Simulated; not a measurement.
# Cu2F6, PBE +U: a self-consistent calculation at fixed positions

Program: an electronic-structure code (development build), plane waves with its own PAW datasets. The cell is a known structure type with other elements put in, at an estimated volume. It was generated, and needn't be a real material.

## Input

Lengths are in Å, energies in eV and positions fractional. Keys for the starting density, mixing and convergence are left out.

```yaml
crystal:
  lattice:
    - [3.68511549, 0.0, 0.0]
    - [0.0, 3.68511549, 0.0]
    - [0.0, 0.0, 7.37023098]
  atoms:
    - { symbol: Cu, position: [0.0, 0.0, 0.0], spin: 2.0 }
    - { symbol: Cu, position: [0.0, 0.0, 0.5], spin: 2.0 }
    - { symbol: F, position: [0.5, 0.0, 0.0] }
    - { symbol: F, position: [0.5, 0.0, 0.5] }
    - { symbol: F, position: [0.0, 0.5, 0.0] }
    - { symbol: F, position: [0.0, 0.5, 0.5] }
    - { symbol: F, position: [0.0, 0.0, 0.25] }
    - { symbol: F, position: [0.0, 0.0, 0.75] }
kpoints:
  mp_grid: { grid: [5, 5, 3], shift: [0.5, 0.5, 0.0] }
magnetization:
  spin_polarized: true
scf:
  occupations: { method: fermi_dirac, width: 0.0624 }
hamiltonian:
  pseudopotentials: { kind: paw }
  xc: pbe
  hubbard:
    projectors: all-electron-ortho-atomic
    sites: [{ species: Cu, l: d, u_eff: 5.54 }]
basis:
  ecutwfc: 420
```

## Result

- Free energy: -18090.0764 eV per cell, -2261.2595 eV per atom (its zero depends on the PAW datasets)
- Energy extrapolated to zero smearing: -18090.0645 eV per cell
- Valence electrons: 80
- k-points at the start of the run: 38 (the crystal's symmetry wasn't imposed)
- Spin: collinear
- Total spin moment of the cell: about 0.0 μB

Electrons near each atom are the smooth valence density's integral over a sphere (radii in Å: Cu 1.40, F 0.96). The spheres may overlap, only waves up to 11 Å⁻¹ are summed, and the values aren't ionic charges. The spin moments are the program's own, from other spheres that don't overlap.

| Atom | Electrons | Spin moment, μB |
|---|---|---|
| Cu 1 | 20.08 | -0.45 |
| Cu 2 | 20.08 | 0.45 |
| F 3 | 6.71 | 0.00 |
| F 4 | 6.71 | 0.00 |
| F 5 | 6.71 | 0.00 |
| F 6 | 6.71 | 0.00 |
| F 7 | 6.72 | 0.00 |
| F 8 | 6.72 | 0.00 |

Long-wave Fourier components of the smooth valence density, as its integral over the cell times exp(-iG·r), in electrons:

| h k l | d, Å | Re | Im |
|---|---|---|---|
| 0 0 2 | 3.685 | 42.5 | 0.00 |
| 0 1 0 | 3.685 | 42.5 | 0.00 |
| 1 0 0 | 3.685 | 42.5 | 0.00 |
| 0 1 2 | 2.606 | 16.6 | 0.00 |
| 0 1 -2 | 2.606 | 16.6 | 0.00 |
| 1 0 2 | 2.606 | 16.6 | 0.00 |
| 1 0 -2 | 2.606 | 16.6 | 0.00 |
| 1 1 0 | 2.606 | 16.6 | 0.00 |
| 1 -1 0 | 2.606 | 16.6 | 0.00 |
| 1 1 2 | 2.128 | -1.66 | 0.00 |
| 1 1 -2 | 2.128 | -1.66 | 0.00 |
| 1 -1 2 | 2.128 | -1.66 | 0.00 |
| 1 -1 -2 | 2.128 | -1.66 | 0.00 |
| 0 0 4 | 1.843 | 42.8 | 0.00 |

This state isn't known to be the ground state.
